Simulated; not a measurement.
# CoAlF5, PBE with spin-orbit coupling: a self-consistent calculation at fixed positions

Program: an electronic-structure code (development build), plane waves with its own PAW datasets. The cell is a known structure type with other elements put in, then strained and with its atoms displaced. It was generated, and needn't be a real material.

## Input

Lengths are in Å, energies in eV and positions fractional. Keys for the starting density, mixing and convergence are left out.

```yaml
crystal:
  lattice:
    - [0.015799, 0.018471, 3.51646]
    - [3.703543, -3.152635, 1.758623]
    - [3.732525, 3.206266, -1.725629]
  atoms:
    - { symbol: Co, position: [0.995449, 0.004758, 0.996894], spin: 3, spin_axis: [0.71581, 0.61489, -0.33094] }
    - { symbol: Al, position: [0.017597, 0.504934, 0.495299] }
    - { symbol: F, position: [0.002597, 0.75615, 0.749831] }
    - { symbol: F, position: [0.978009, 0.250232, 0.265568] }
    - { symbol: F, position: [0.471326, 0.520108, 0.489921] }
    - { symbol: F, position: [0.709627, 0.791886, 0.202946] }
    - { symbol: F, position: [0.29548, 0.221154, 0.792623] }
kpoints:
  mp_grid: { grid: [6, 4, 4], shift: [0.5, 0.5, 0.5] }
magnetization:
  noncollinear: true
  spin_orbit: true
scf:
  occupations: { method: fermi_dirac, width: 0.0154 }
hamiltonian:
  pseudopotentials: { kind: paw_fr }
  xc: pbe
basis:
  ecutwfc: 420
```

## Result

- Free energy: -9710.5321 eV per cell, -1387.2189 eV per atom (its zero depends on the PAW datasets)
- Energy extrapolated to zero smearing: -9710.5321 eV per cell
- Valence electrons: 55
- k-points at the start of the run: 96
- Spin: spinor wavefunctions
- Total spin moment of the cell: about (3.0, 0.2, -0.1) μB

Electrons near each atom are the smooth valence density's integral over a sphere (radii in Å: Co 1.39, Al 1.40, F 0.96). The spheres may overlap, only waves up to 11 Å⁻¹ are summed, and the values aren't ionic charges. The spin moments are the program's own, under a smooth weight round each atom that overlaps its neighbours', so an atom can show some of a neighbour's spin and they needn't add up to the total.

| Atom | Electrons | Spin moment (x, y, z), μB |
|---|---|---|
| Co 1 | 16.41 | 2.59, 0.17, -0.08 |
| Al 2 | 4.72 | 0.03, 0.00, 0.00 |
| F 3 | 6.78 | 0.23, 0.01, -0.01 |
| F 4 | 6.78 | 0.17, 0.01, -0.01 |
| F 5 | 6.87 | 0.01, 0.00, 0.00 |
| F 6 | 6.75 | 0.14, 0.01, 0.00 |
| F 7 | 6.75 | 0.14, 0.01, 0.00 |

Long-wave Fourier components of the smooth valence density, as its integral over the cell times exp(-iG·r), in electrons:

| h k l | d, Å | Re | Im |
|---|---|---|---|
| 0 0 1 | 4.875 | 9.84 | -0.09 |
| 0 1 0 | 4.807 | 9.99 | 0.30 |
| 0 1 1 | 3.718 | 20.2 | 0.00 |
| 1 1 0 | 3.190 | 7.69 | 1.08 |
| 0 1 -1 | 3.188 | 20.2 | -0.86 |
| 1 0 -1 | 3.168 | 5.11 | 1.07 |
| 1 0 0 | 3.092 | 15.6 | 0.00 |
| 1 1 -1 | 3.066 | 15.7 | 0.85 |
| 0 0 2 | 2.437 | -1.69 | 1.76 |
| 0 2 0 | 2.403 | -2.36 | -0.76 |
| 1 1 1 | 2.395 | -6.20 | -0.18 |
| 1 2 0 | 2.366 | -4.70 | -0.07 |
| 1 0 -2 | 2.364 | -5.56 | -1.77 |
| 1 -1 -1 | 2.361 | -4.79 | -1.99 |

This state isn't known to be the ground state.
